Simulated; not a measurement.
# BGa4O8, r2SCAN: a self-consistent calculation at fixed positions

Program: an electronic-structure code (development build), plane waves with its own PAW datasets. The cell is a known structure type with other elements put in, at an estimated volume. It was generated, and needn't be a real material.

## Input

Lengths are in Å, energies in eV and positions fractional. Keys for the starting density, mixing and convergence are left out.

```yaml
crystal:
  lattice:
    - [0.0, 2.946589, 0.0]
    - [5.96623, -1.473294, 0.0]
    - [-0.663625, 1.473294, -7.556054]
  atoms:
    - { symbol: B, position: [0.0, 0.0, 0.0] }
    - { symbol: Ga, position: [0.7576, 0.1556, 0.6404] }
    - { symbol: Ga, position: [0.2424, 0.8444, 0.3596] }
    - { symbol: Ga, position: [0.4621, 0.6433, 0.7191] }
    - { symbol: Ga, position: [0.5379, 0.3567, 0.2809] }
    - { symbol: O, position: [0.1627, 0.1071, 0.7817] }
    - { symbol: O, position: [0.8373, 0.8929, 0.2183] }
    - { symbol: O, position: [0.6446, 0.8274, 0.5382] }
    - { symbol: O, position: [0.3554, 0.1726, 0.4618] }
    - { symbol: O, position: [0.4403, 0.8068, 0.9262] }
    - { symbol: O, position: [0.5597, 0.1932, 0.0738] }
    - { symbol: O, position: [0.8912, 0.476, 0.6936] }
    - { symbol: O, position: [0.1088, 0.524, 0.3064] }
kpoints:
  mp_grid: { grid: [6, 3, 3], shift: [0.0, 0.5, 0.0] }
magnetization:
  spin_polarized: false
scf:
  occupations: { method: gaussian, width: 0.0247 }
  lower_state_search: "off"
hamiltonian:
  pseudopotentials: { kind: paw }
  xc: r2scan
basis:
  ecutwfc: 500
```

## Result

- Free energy: -19865.8835 eV per cell, -1528.1449 eV per atom (its zero depends on the PAW datasets)
- Energy extrapolated to zero smearing: -19865.8824 eV per cell
- Valence electrons: 103
- k-points at the start of the run: 28
- Spin: not polarised

Electrons near each atom are the smooth valence density's integral over a sphere (radii in Å: B 1.15, Ga 1.40, O 0.95). The spheres may overlap, only waves up to 11 Å⁻¹ are summed, and the values aren't ionic charges.

| Atom | Electrons |
|---|---|
| B 1 | 2.34 |
| Ga 2 | 13.29 |
| Ga 3 | 13.29 |
| Ga 4 | 13.88 |
| Ga 5 | 13.88 |
| O 6 | 5.75 |
| O 7 | 5.75 |
| O 8 | 5.86 |
| O 9 | 5.86 |
| O 10 | 5.67 |
| O 11 | 5.67 |
| O 12 | 5.89 |
| O 13 | 5.89 |

Long-wave Fourier components of the smooth valence density, as its integral over the cell times exp(-iG·r), in electrons:

| h k l | d, Å | Re | Im |
|---|---|---|---|
| 0 0 1 | 7.556 | -19.9 | 0.00 |
| 0 1 0 | 5.943 | 7.59 | 0.00 |
| 0 1 -1 | 4.884 | 2.02 | 0.00 |
| 0 1 1 | 4.485 | -0.84 | 0.00 |
| 0 0 2 | 3.778 | -22.7 | 0.00 |
| 0 1 -2 | 3.323 | 27.8 | 0.00 |
| 0 1 2 | 3.069 | 4.44 | 0.00 |
| 0 2 0 | 2.972 | -10.9 | 0.00 |
| 0 2 -1 | 2.852 | -28.6 | 0.00 |
| 1 0 0 | 2.821 | -17.2 | 0.00 |
| 1 -1 1 | 2.821 | -17.2 | 0.00 |
| 1 0 1 | 2.799 | -7.41 | 0.00 |
| 1 -1 0 | 2.799 | -7.41 | 0.00 |
| 0 2 1 | 2.687 | 32.0 | 0.00 |

This state isn't known to be the ground state.
